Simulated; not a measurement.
# FeSnAg2S4, r2SCAN +U: a self-consistent calculation at fixed positions

Program: an electronic-structure code (development build), plane waves with its own PAW datasets. The cell matches entry 1008963 of the Crystallography Open Database, at 0.976 times its volume per atom.

## Input

Lengths are in Å, energies in eV and positions fractional. Keys for the starting density, mixing and convergence are left out.

```yaml
crystal:
  lattice:
    - [-2.84689086, 2.84689086, 5.43587523]
    - [2.84689086, -2.84689086, 5.43587523]
    - [2.84689086, 2.84689086, -5.43587523]
  atoms:
    - { symbol: Fe, position: [0.0, 0.0, 0.0] }
    - { symbol: Sn, position: [0.5, 0.5, 0.0] }
    - { symbol: Ag, position: [0.25, 0.75, 0.5] }
    - { symbol: Ag, position: [0.75, 0.25, 0.5] }
    - { symbol: S, position: [0.377, 0.377, 0.49] }
    - { symbol: S, position: [0.623, 0.113, 0.0] }
    - { symbol: S, position: [0.887, 0.887, 0.51] }
    - { symbol: S, position: [0.113, 0.623, 0.0] }
kpoints:
  mp_grid: { grid: [4, 4, 5], shift: [0.5, 0.5, 0.5] }
magnetization:
  spin_polarized: true
scf:
  occupations: { method: cold, width: 0.0202 }
hamiltonian:
  pseudopotentials: { kind: paw }
  xc: r2scan
  hubbard:
    projectors: all-electron-ortho-atomic
    sites: [{ species: Fe, l: d, u_eff: 4.53 }]
total_charge: 1
basis:
  ecutwfc: 500
```

## Result

- Free energy: -29364.7808 eV per cell, -3670.5976 eV per atom (its zero depends on the PAW datasets)
- Energy extrapolated to zero smearing: -29364.7808 eV per cell
- Valence electrons: 91
- k-points at the start of the run: 26
- Spin: collinear
- Total spin moment of the cell: about 3.1 μB

Electrons near each atom are the smooth valence density's integral over a sphere (radii in Å: Fe 1.40, Sn 1.40, Ag 1.40, S 1.32). The spheres may overlap, only waves up to 11 Å⁻¹ are summed, and the values aren't ionic charges. The spin moments are the program's own, from other spheres that don't overlap.

| Atom | Electrons | Spin moment, μB |
|---|---|---|
| Fe 1 | 14.99 | 3.58 |
| Sn 2 | 12.11 | 0.01 |
| Ag 3 | 18.24 | -0.12 |
| Ag 4 | 18.24 | -0.12 |
| S 5 | 5.40 | -0.09 |
| S 6 | 5.40 | -0.09 |
| S 7 | 5.40 | -0.09 |
| S 8 | 5.40 | -0.09 |

Eigenvalues of the Hubbard occupation matrices (spin up; spin down):

- Fe 1 3d: 0.99 0.99 0.99 0.99 1.00; 0.04 0.06 0.06 0.11 0.97

Long-wave Fourier components of the smooth valence density, as its integral over the cell times exp(-iG·r), in electrons:

| h k l | d, Å | Re | Im |
|---|---|---|---|
| 1 1 -1 | 5.436 | -9.29 | 0.00 |
| 1 0 0 | 5.044 | 3.15 | 0.00 |
| 1 0 -1 | 5.044 | 3.15 | 0.00 |
| 0 1 0 | 5.044 | 3.15 | 0.00 |
| 0 1 -1 | 5.044 | 3.15 | 0.00 |
| 0 0 1 | 4.026 | -7.15 | 0.00 |
| 1 -1 0 | 4.026 | -7.15 | 0.00 |
| 0 2 -1 | 3.235 | 46.8 | -11.8 |
| 1 1 0 | 3.235 | 46.8 | 11.8 |
| 1 1 -2 | 3.235 | 46.8 | 11.8 |
| 2 0 -1 | 3.235 | 46.8 | -11.8 |
| 1 2 -2 | 3.057 | 2.92 | 0.00 |
| 1 2 -1 | 3.057 | 2.92 | 0.00 |
| 2 1 -2 | 3.057 | 2.92 | 0.00 |

This state isn't known to be the ground state.
